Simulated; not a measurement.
# Cm2O4, PBE with spin-orbit coupling: a self-consistent calculation at fixed positions

Program: an electronic-structure code (development build), plane waves with its own PAW datasets. The cell matches entry 9009009 of the Crystallography Open Database, at 1.006 times its volume per atom.

## Input

Lengths are in Å, energies in eV and positions fractional. Keys for the starting density, mixing and convergence are left out.

```yaml
crystal:
  lattice:
    - [2.691586, 2.691586, 5.383172]
    - [5.383172, 2.691586, 2.691586]
    - [2.691586, 5.383172, 2.691586]
  atoms:
    - { symbol: Cm, position: [0.0, 0.0, 0.0], spin: 7, spin_axis: [-0.4173, 0.88247, 0.21705] }
    - { symbol: Cm, position: [0.5, 0.5, 0.5], spin: 7, spin_axis: [0.06807, 0.83954, -0.53901] }
    - { symbol: O, position: [0.125, 0.125, 0.125] }
    - { symbol: O, position: [0.625, 0.625, 0.625] }
    - { symbol: O, position: [0.375, 0.375, 0.375] }
    - { symbol: O, position: [0.875, 0.875, 0.875] }
kpoints:
  mp_grid: { grid: [6, 6, 6], shift: [0.0, 0.0, 0.0] }
magnetization:
  noncollinear: true
  spin_orbit: true
scf:
  occupations: { method: fermi_dirac }
hamiltonian:
  pseudopotentials: { kind: paw_fr }
  xc: pbe
basis:
  ecutwfc: 420
```

## Result

- Free energy: -34890.4777 eV per cell, -5815.0796 eV per atom (its zero depends on the PAW datasets)
- Energy extrapolated to zero smearing: -34890.4185 eV per cell
- Valence electrons: 60
- k-points at the start of the run: 112
- Spin: spinor wavefunctions
- Total spin moment of the cell: about (-6.5, 6.5, -6.5) μB

Electrons near each atom are the smooth valence density's integral over a sphere (radii in Å: Cm 1.40, O 0.95). The spheres may overlap, only waves up to 11 Å⁻¹ are summed, and the values aren't ionic charges. The spin moments are the program's own, under a smooth weight round each atom that overlaps its neighbours', so an atom can show some of a neighbour's spin and they needn't add up to the total.

| Atom | Electrons | Spin moment (x, y, z), μB |
|---|---|---|
| Cm 1 | 15.44 | -2.99, 2.99, -2.99 |
| Cm 2 | 15.44 | -3.00, 2.99, -2.99 |
| O 3 | 5.69 | -0.09, 0.09, -0.09 |
| O 4 | 5.69 | -0.09, 0.09, -0.09 |
| O 5 | 5.69 | -0.09, 0.09, -0.09 |
| O 6 | 5.69 | -0.09, 0.09, -0.09 |

Long-wave Fourier components of the smooth valence density, as its integral over the cell times exp(-iG·r), in electrons:

| h k l | d, Å | Re | Im |
|---|---|---|---|
| 0 1 1 | 3.108 | 19.8 | 0.00 |
| 1 0 1 | 3.108 | 19.8 | 0.00 |
| 1 1 0 | 3.108 | 19.7 | 0.00 |
| 2 2 2 | 3.108 | 19.8 | 0.00 |
| 1 1 2 | 2.692 | 0.11 | 0.00 |
| 1 2 1 | 2.692 | 0.11 | 0.00 |
| 2 1 1 | 2.692 | 0.11 | 0.00 |
| 0 1 -1 | 1.903 | 21.0 | 0.00 |
| 1 0 -1 | 1.903 | 21.0 | 0.00 |
| 1 -1 0 | 1.903 | 21.1 | 0.00 |
| 2 3 3 | 1.903 | 21.1 | 0.00 |
| 3 2 3 | 1.903 | 21.1 | 0.00 |
| 3 3 2 | 1.903 | 21.0 | 0.00 |
| 0 0 2 | 1.623 | 6.72 | 0.00 |

This state isn't known to be the ground state. An open f shell has many self-consistent states, and a run often ends in a higher one.
